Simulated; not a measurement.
# Sn6Ca2, r2SCAN: a self-consistent calculation at fixed positions

Program: an electronic-structure code (development build), plane waves with its own PAW datasets. The cell is a crystal's, with a point defect. It was generated, and needn't be a real material.

## Input

Lengths are in Å, energies in eV and positions fractional. Keys for the starting density, mixing and convergence are left out.

```yaml
crystal:
  lattice:
    - [4.704562, 0.018441, -4.644971]
    - [0.02575, 4.664377, 0.007309]
    - [4.776141, 0.033059, 4.716549]
  atoms:
    - { symbol: Sn, position: [0.006072, 0.986818, 0.991248] }
    - { symbol: Ca, position: [0.497728, 0.991973, 0.527591] }
    - { symbol: Sn, position: [0.233528, 0.492809, 0.720422] }
    - { symbol: Sn, position: [0.759086, 0.517932, 0.273816] }
    - { symbol: Sn, position: [0.995757, 0.998071, 0.50683] }
    - { symbol: Ca, position: [0.487844, 0.01049, 0.002886] }
    - { symbol: Sn, position: [0.242255, 0.534725, 0.239056] }
    - { symbol: Sn, position: [0.749945, 0.495773, 0.76251] }
kpoints:
  mp_grid: { grid: [3, 4, 3], shift: [0.0, 0.0, 0.5] }
magnetization:
  spin_polarized: false
scf:
  occupations: { method: fermi_dirac }
  lower_state_search: "off"
hamiltonian:
  pseudopotentials: { kind: paw }
  xc: r2scan
basis:
  ecutwfc: 500
```

## Result

- Free energy: -39876.3563 eV per cell, -4984.5445 eV per atom (its zero depends on the PAW datasets)
- Energy extrapolated to zero smearing: -39876.2862 eV per cell
- Valence electrons: 104
- k-points at the start of the run: 19
- Spin: not polarised

Electrons near each atom are the smooth valence density's integral over a sphere (radii in Å: Sn 1.40, Ca 1.40). The spheres may overlap, only waves up to 11 Å⁻¹ are summed, and the values aren't ionic charges.

| Atom | Electrons |
|---|---|
| Sn 1 | 12.15 |
| Ca 2 | 8.51 |
| Sn 3 | 12.26 |
| Sn 4 | 12.21 |
| Sn 5 | 12.18 |
| Ca 6 | 8.48 |
| Sn 7 | 12.24 |
| Sn 8 | 12.24 |

Long-wave Fourier components of the smooth valence density, as the integral over the cell of the density times exp(-iG·r), in electrons:

| h k l | d, Å | Re | Im |
|---|---|---|---|
| 0 0 1 | 6.712 | -2.18 | 2.44 |
| 1 0 0 | 6.611 | 9.97 | -0.85 |
| 1 0 1 | 4.740 | -0.66 | -0.83 |
| 1 0 -1 | 4.680 | -0.05 | -0.54 |
| 0 1 0 | 4.664 | -6.63 | 3.71 |
| 0 1 1 | 3.848 | 5.69 | 1.71 |
| 1 1 0 | 3.821 | 5.00 | 0.18 |
| 0 1 -1 | 3.812 | -1.93 | -1.81 |
| 1 -1 0 | 3.801 | 3.33 | -2.03 |
| 0 0 2 | 3.356 | -5.11 | -2.53 |
| 1 1 1 | 3.343 | 0.78 | -1.18 |
| 1 -1 -1 | 3.309 | -0.20 | -3.73 |
| 1 -1 1 | 3.307 | -0.32 | -1.65 |
| 2 0 0 | 3.305 | -5.76 | -0.79 |

This state isn't known to be the ground state.
